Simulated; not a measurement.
# Ni4F8, r2SCAN: a self-consistent calculation at fixed positions

Program: an electronic-structure code (development build), plane waves with its own PAW datasets. The cell matches entry 2100985 of the Crystallography Open Database, at 1.044 times its volume per atom.

## Input

Lengths are in Å, energies in eV and positions fractional. Keys for the starting density, mixing and convergence are left out.

```yaml
crystal:
  lattice:
    - [4.71772163, 4.71772163, 0.0]
    - [4.71772163, -4.71772163, 0.0]
    - [0.0, 0.0, 3.12871076]
  atoms:
    - { symbol: Ni, position: [0.0, 0.0, 0.0] }
    - { symbol: Ni, position: [0.5, 0.5, 0.0] }
    - { symbol: Ni, position: [0.0, 0.5, 0.5] }
    - { symbol: Ni, position: [0.5, 0.0, 0.5] }
    - { symbol: F, position: [0.30356, 0.0, 0.0] }
    - { symbol: F, position: [0.80356, 0.5, 0.0] }
    - { symbol: F, position: [0.0, 0.19644, 0.5] }
    - { symbol: F, position: [0.5, 0.69644, 0.5] }
    - { symbol: F, position: [0.19644, 0.5, 0.0] }
    - { symbol: F, position: [0.69644, 0.0, 0.0] }
    - { symbol: F, position: [0.0, 0.80356, 0.5] }
    - { symbol: F, position: [0.5, 0.30356, 0.5] }
kpoints:
  mp_grid: { grid: [3, 3, 6], shift: [0.0, 0.0, 0.5] }
magnetization:
  spin_polarized: true
scf:
  occupations: { method: gaussian, width: 0.2491 }
hamiltonian:
  pseudopotentials: { kind: paw }
  xc: r2scan
basis:
  ecutwfc: 500
```

## Result

- Free energy: -29862.9384 eV per cell, -2488.5782 eV per atom (its zero depends on the PAW datasets)
- Energy extrapolated to zero smearing: -29862.9384 eV per cell
- Valence electrons: 128
- k-points at the start of the run: 27 (the crystal's symmetry wasn't imposed)
- Spin: collinear
- Total spin moment of the cell: about 0.0 μB

Electrons near each atom are the smooth valence density's integral over a sphere (radii in Å: Ni 1.38, F 0.96). The spheres may overlap, only waves up to 11 Å⁻¹ are summed, and the values aren't ionic charges. The spin moments are the program's own, from other spheres that don't overlap.

| Atom | Electrons | Spin moment, μB |
|---|---|---|
| Ni 1 | 17.43 | -1.72 |
| Ni 2 | 17.43 | -1.72 |
| Ni 3 | 17.43 | 1.72 |
| Ni 4 | 17.43 | 1.72 |
| F 5 | 6.76 | 0.03 |
| F 6 | 6.76 | 0.03 |
| F 7 | 6.76 | -0.03 |
| F 8 | 6.76 | -0.03 |
| F 9 | 6.76 | 0.03 |
| F 10 | 6.76 | 0.03 |
| F 11 | 6.76 | -0.03 |
| F 12 | 6.76 | -0.03 |

Long-wave Fourier components of the smooth valence density, as its integral over the cell times exp(-iG·r), in electrons:

| h k l | d, Å | Re | Im |
|---|---|---|---|
| 0 2 0 | 3.336 | 60.8 | 0.00 |
| 2 0 0 | 3.336 | 60.8 | 0.00 |
| 1 1 1 | 2.607 | 36.7 | 0.00 |
| 1 1 -1 | 2.607 | 36.7 | 0.00 |
| 1 -1 1 | 2.607 | 36.7 | 0.00 |
| 1 -1 -1 | 2.607 | 36.7 | 0.00 |
| 2 2 0 | 2.359 | 18.1 | 0.00 |
| 2 -2 0 | 2.359 | 18.1 | 0.00 |
| 0 2 1 | 2.282 | 32.4 | 0.00 |
| 0 2 -1 | 2.282 | 32.4 | 0.00 |
| 2 0 1 | 2.282 | -32.4 | 0.00 |
| 2 0 -1 | 2.282 | -32.4 | 0.00 |
| 1 3 0 | 2.110 | -19.9 | 0.00 |
| 1 -3 0 | 2.110 | -19.9 | 0.00 |

This state isn't known to be the ground state.
